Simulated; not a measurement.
# Re4Co4Si4, r2SCAN +U: a self-consistent calculation at fixed positions

Program: an electronic-structure code (development build), plane waves with its own PAW datasets. The cell is a known structure type with other elements put in, then strained and with its atoms displaced. It was generated, and needn't be a real material.

## Input

Lengths are in Å, energies in eV and positions fractional. Keys for the starting density, mixing and convergence are left out.

```yaml
crystal:
  lattice:
    - [6.085542, -0.037813, 0.02081]
    - [-0.021564, 3.466806, 0.031105]
    - [0.024149, 0.063292, 7.161141]
  atoms:
    - { symbol: Re, position: [0.056386, 0.282015, 0.186531] }
    - { symbol: Re, position: [0.462798, 0.814018, 0.660878] }
    - { symbol: Re, position: [0.521873, 0.203998, 0.352359] }
    - { symbol: Re, position: [0.968527, 0.760084, 0.817766] }
    - { symbol: Co, position: [0.158486, 0.221832, 0.582265] }
    - { symbol: Co, position: [0.36433, 0.758536, 0.029132] }
    - { symbol: Co, position: [0.657749, 0.18937, 0.959175] }
    - { symbol: Co, position: [0.859497, 0.755184, 0.456576] }
    - { symbol: Si, position: [0.752329, 0.229036, 0.638573] }
    - { symbol: Si, position: [0.75387, 0.728818, 0.09803] }
    - { symbol: Si, position: [0.290387, 0.26082, 0.885723] }
    - { symbol: Si, position: [0.249705, 0.745246, 0.406629] }
kpoints:
  mp_grid: { grid: [3, 5, 3], shift: [0.5, 0.0, 0.5] }
magnetization:
  spin_polarized: false
scf:
  occupations: { method: fermi_dirac, width: 0.0433 }
  lower_state_search: "off"
hamiltonian:
  pseudopotentials: { kind: paw }
  xc: r2scan
  hubbard:
    projectors: atomic
    sites:
      - { species: Co, l: d, u_eff: 1.5 }
      - { species: Re, l: d, u_eff: 1.61 }
basis:
  ecutwfc: 500
```

## Result

- Free energy: -66594.2167 eV per cell, -5549.5181 eV per atom (its zero depends on the PAW datasets)
- Energy extrapolated to zero smearing: -66594.1865 eV per cell
- Valence electrons: 144
- k-points at the start of the run: 23
- Spin: not polarised

Electrons near each atom are the smooth valence density's integral over a sphere (radii in Å: Re 1.40, Co 1.39, Si 1.40). The spheres may overlap, only waves up to 11 Å⁻¹ are summed, and the values aren't ionic charges.

| Atom | Electrons |
|---|---|
| Re 1 | 13.57 |
| Re 2 | 14.16 |
| Re 3 | 13.78 |
| Re 4 | 13.81 |
| Co 5 | 17.58 |
| Co 6 | 17.47 |
| Co 7 | 17.63 |
| Co 8 | 17.18 |
| Si 9 | 4.44 |
| Si 10 | 4.48 |
| Si 11 | 4.60 |
| Si 12 | 4.60 |

Eigenvalues of the Hubbard occupation matrices (for one spin):

- Re 1 5d: 0.63 0.67 0.73 0.80 0.83
- Re 2 5d: 0.66 0.72 0.76 0.80 0.83
- Re 3 5d: 0.64 0.71 0.75 0.76 0.83
- Re 4 5d: 0.63 0.68 0.72 0.81 0.85
- Co 5 3d: 0.76 0.80 0.86 0.87 0.93
- Co 6 3d: 0.76 0.80 0.86 0.88 0.93
- Co 7 3d: 0.77 0.80 0.88 0.89 0.92
- Co 8 3d: 0.77 0.79 0.84 0.87 0.93

Long-wave Fourier components of the smooth valence density, as its integral over the cell times exp(-iG·r), in electrons:

| h k l | d, Å | Re | Im |
|---|---|---|---|
| 0 0 1 | 7.160 | -2.20 | 6.19 |
| 1 0 0 | 6.085 | -1.64 | -2.80 |
| 1 0 1 | 4.653 | -10.9 | 2.08 |
| 1 0 -1 | 4.621 | -14.1 | 0.60 |
| 0 0 2 | 3.580 | 24.8 | -1.94 |
| 0 1 0 | 3.466 | 13.7 | 1.00 |
| 0 1 1 | 3.142 | -11.9 | 5.92 |
| 0 1 -1 | 3.098 | 9.48 | -4.79 |
| 1 0 2 | 3.095 | -33.7 | 1.75 |
| 1 0 -2 | 3.076 | 16.3 | 7.01 |
| 2 0 0 | 3.042 | 10.6 | 1.90 |
| 1 -1 0 | 3.028 | -5.83 | 1.68 |
| 1 1 0 | 2.996 | -10.6 | 2.86 |
| 2 0 1 | 2.807 | -0.99 | -3.74 |

This state isn't known to be the ground state.
